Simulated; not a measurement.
# Sc6Si6Co4, a composed functional: a self-consistent calculation at fixed positions

Program: an electronic-structure code (development build), plane waves with its own PAW datasets. The cell is disordered. It was generated, and needn't be a real material.

## Input

Lengths are in Å, energies in eV and positions fractional. Keys for the starting density, mixing and convergence are left out.

```yaml
crystal:
  lattice:
    - [6.894039, 0.649753, -0.022656]
    - [-0.823105, 5.39515, -0.370689]
    - [0.382546, 1.338143, 7.03554]
  atoms:
    - { symbol: Sc, position: [0.258924, 0.472456, 0.383129] }
    - { symbol: Sc, position: [0.63171, 0.491505, 0.046793] }
    - { symbol: Si, position: [0.232207, 0.099832, 0.670803] }
    - { symbol: Si, position: [0.418023, 0.169292, 0.907347] }
    - { symbol: Si, position: [0.657215, 0.966914, 0.039313] }
    - { symbol: Si, position: [0.199671, 0.936634, 0.37911] }
    - { symbol: Si, position: [0.554672, 0.162888, 0.619631] }
    - { symbol: Si, position: [0.154208, 0.997873, 0.075067] }
    - { symbol: Sc, position: [0.501893, 0.695706, 0.694786] }
    - { symbol: Sc, position: [0.894767, 0.175848, 0.444061] }
    - { symbol: Sc, position: [0.92381, 0.666861, 0.578635] }
    - { symbol: Sc, position: [0.938001, 0.244829, 0.858446] }
    - { symbol: Co, position: [0.634766, 0.501713, 0.401872] }
    - { symbol: Co, position: [0.514255, 0.108077, 0.306507] }
    - { symbol: Co, position: [0.150457, 0.718728, 0.855131] }
    - { symbol: Co, position: [0.981769, 0.617791, 0.160372] }
kpoints:
  mp_grid: { grid: [3, 4, 3], shift: [0.0, 0.0, 0.5] }
magnetization:
  spin_polarized: false
scf:
  occupations: { method: gaussian, width: 0.1184 }
  lower_state_search: "off"
hamiltonian:
  pseudopotentials: { kind: paw }
  xc: { exchange: { pbe: 0.69, rpw86: 0.31 }, correlation: lda }
basis:
  ecutwfc: 420
```

## Result

- Free energy: -37556.4489 eV per cell, -2347.2781 eV per atom (its zero depends on the PAW datasets)
- Energy extrapolated to zero smearing: -37556.4016 eV per cell
- Valence electrons: 158
- k-points at the start of the run: 19
- Spin: not polarised

Electrons near each atom are the smooth valence density's integral over a sphere (radii in Å: Sc 1.40, Si 1.40, Co 1.39). The spheres may overlap, only waves up to 11 Å⁻¹ are summed, and the values aren't ionic charges.

| Atom | Electrons |
|---|---|
| Sc 1 | 9.76 |
| Sc 2 | 9.85 |
| Si 3 | 3.97 |
| Si 4 | 4.07 |
| Si 5 | 3.59 |
| Si 6 | 3.92 |
| Si 7 | 3.99 |
| Si 8 | 3.84 |
| Sc 9 | 9.74 |
| Sc 10 | 9.81 |
| Sc 11 | 9.82 |
| Sc 12 | 9.79 |
| Co 13 | 16.89 |
| Co 14 | 16.91 |
| Co 15 | 16.77 |
| Co 16 | 16.59 |

Long-wave Fourier components of the smooth valence density, as its integral over the cell times exp(-iG·r), in electrons:

| h k l | d, Å | Re | Im |
|---|---|---|---|
| 0 0 1 | 7.109 | -10.6 | -14.3 |
| 1 0 0 | 6.894 | 2.82 | 7.32 |
| 0 1 0 | 5.426 | -25.9 | 8.46 |
| 1 0 1 | 5.144 | 28.1 | 3.48 |
| 1 0 -1 | 4.775 | 2.95 | -20.8 |
| 0 1 1 | 4.571 | -13.4 | 17.9 |
| 1 -1 0 | 4.405 | -20.4 | -26.8 |
| 1 1 0 | 4.135 | 6.12 | 6.02 |
| 0 1 -1 | 4.094 | 16.6 | 3.97 |
| 1 -1 -1 | 3.822 | 6.08 | -7.02 |
| 1 1 1 | 3.798 | 12.7 | 20.8 |
| 1 -1 1 | 3.671 | -31.8 | -4.21 |
| 0 0 2 | 3.554 | -3.29 | 25.1 |
| 2 0 0 | 3.447 | 29.1 | -18.5 |

This state isn't known to be the ground state.
